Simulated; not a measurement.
# F8Na4, PBE: a self-consistent calculation at fixed positions

Program: an electronic-structure code (development build), plane waves with its own PAW datasets. The cell is a known structure type with other elements put in, then strained and with its atoms displaced. It was generated, and needn't be a real material.

## Input

Lengths are in Å, energies in eV and positions fractional. Keys for the starting density, mixing and convergence are left out.

```yaml
crystal:
  lattice:
    - [5.538212, -0.019612, 0.057073]
    - [-0.021231, 6.068383, -0.053211]
    - [-0.782822, -0.04721, 5.470289]
  atoms:
    - { symbol: F, position: [0.364336, 0.119809, 0.172109] }
    - { symbol: F, position: [0.627221, 0.606869, 0.300774] }
    - { symbol: F, position: [0.591942, 0.8679, 0.780728] }
    - { symbol: F, position: [0.380013, 0.405651, 0.698181] }
    - { symbol: Na, position: [0.229151, 0.47417, 0.333927] }
    - { symbol: Na, position: [0.766995, 0.950982, 0.168833] }
    - { symbol: Na, position: [0.743127, 0.577995, 0.718779] }
    - { symbol: Na, position: [0.209098, 0.092155, 0.816641] }
    - { symbol: F, position: [0.942492, 0.240384, 0.01302] }
    - { symbol: F, position: [0.064116, 0.773777, 0.482508] }
    - { symbol: F, position: [0.067319, 0.712611, 0.989487] }
    - { symbol: F, position: [0.931962, 0.259781, 0.516089] }
kpoints:
  mp_grid: { grid: [4, 3, 4], shift: [0.0, 0.5, 0.5] }
magnetization:
  spin_polarized: false
scf:
  occupations: { method: fermi_dirac }
  lower_state_search: "off"
hamiltonian:
  pseudopotentials: { kind: paw }
  xc: pbe
basis:
  ecutwfc: 420
```

## Result

- Free energy: -12408.9139 eV per cell, -1034.0762 eV per atom (its zero depends on the PAW datasets)
- Energy extrapolated to zero smearing: -12408.4716 eV per cell
- Valence electrons: 92
- k-points at the start of the run: 24
- Spin: not polarised

Electrons near each atom are the smooth valence density's integral over a sphere (radii in Å: F 0.96, Na 1.40). The spheres may overlap, only waves up to 11 Å⁻¹ are summed, and the values aren't ionic charges.

| Atom | Electrons |
|---|---|
| F 1 | 6.50 |
| F 2 | 6.49 |
| F 3 | 6.53 |
| F 4 | 6.53 |
| Na 5 | 8.39 |
| Na 6 | 8.31 |
| Na 7 | 8.50 |
| Na 8 | 8.51 |
| F 9 | 6.50 |
| F 10 | 6.47 |
| F 11 | 6.48 |
| F 12 | 6.47 |

Long-wave Fourier components of the smooth valence density, as its integral over the cell times exp(-iG·r), in electrons:

| h k l | d, Å | Re | Im |
|---|---|---|---|
| 0 1 0 | 6.067 | -2.60 | 1.08 |
| 1 0 0 | 5.490 | 8.41 | -1.12 |
| 0 0 1 | 5.477 | 1.78 | 1.76 |
| 1 0 -1 | 4.161 | 0.80 | 2.84 |
| 0 1 -1 | 4.102 | 15.1 | -0.93 |
| 1 -1 0 | 4.090 | 13.8 | 3.46 |
| 1 1 0 | 4.052 | -10.1 | -1.71 |
| 0 1 1 | 4.030 | 15.6 | -2.90 |
| 1 0 1 | 3.645 | 0.71 | -1.06 |
| 1 1 -1 | 3.442 | -20.4 | 0.89 |
| 1 -1 -1 | 3.421 | -11.2 | -5.66 |
| 1 -1 1 | 3.150 | 6.90 | 2.82 |
| 1 1 1 | 3.100 | 8.23 | -3.12 |
| 0 2 0 | 3.034 | 0.49 | -6.80 |

This state isn't known to be the ground state.
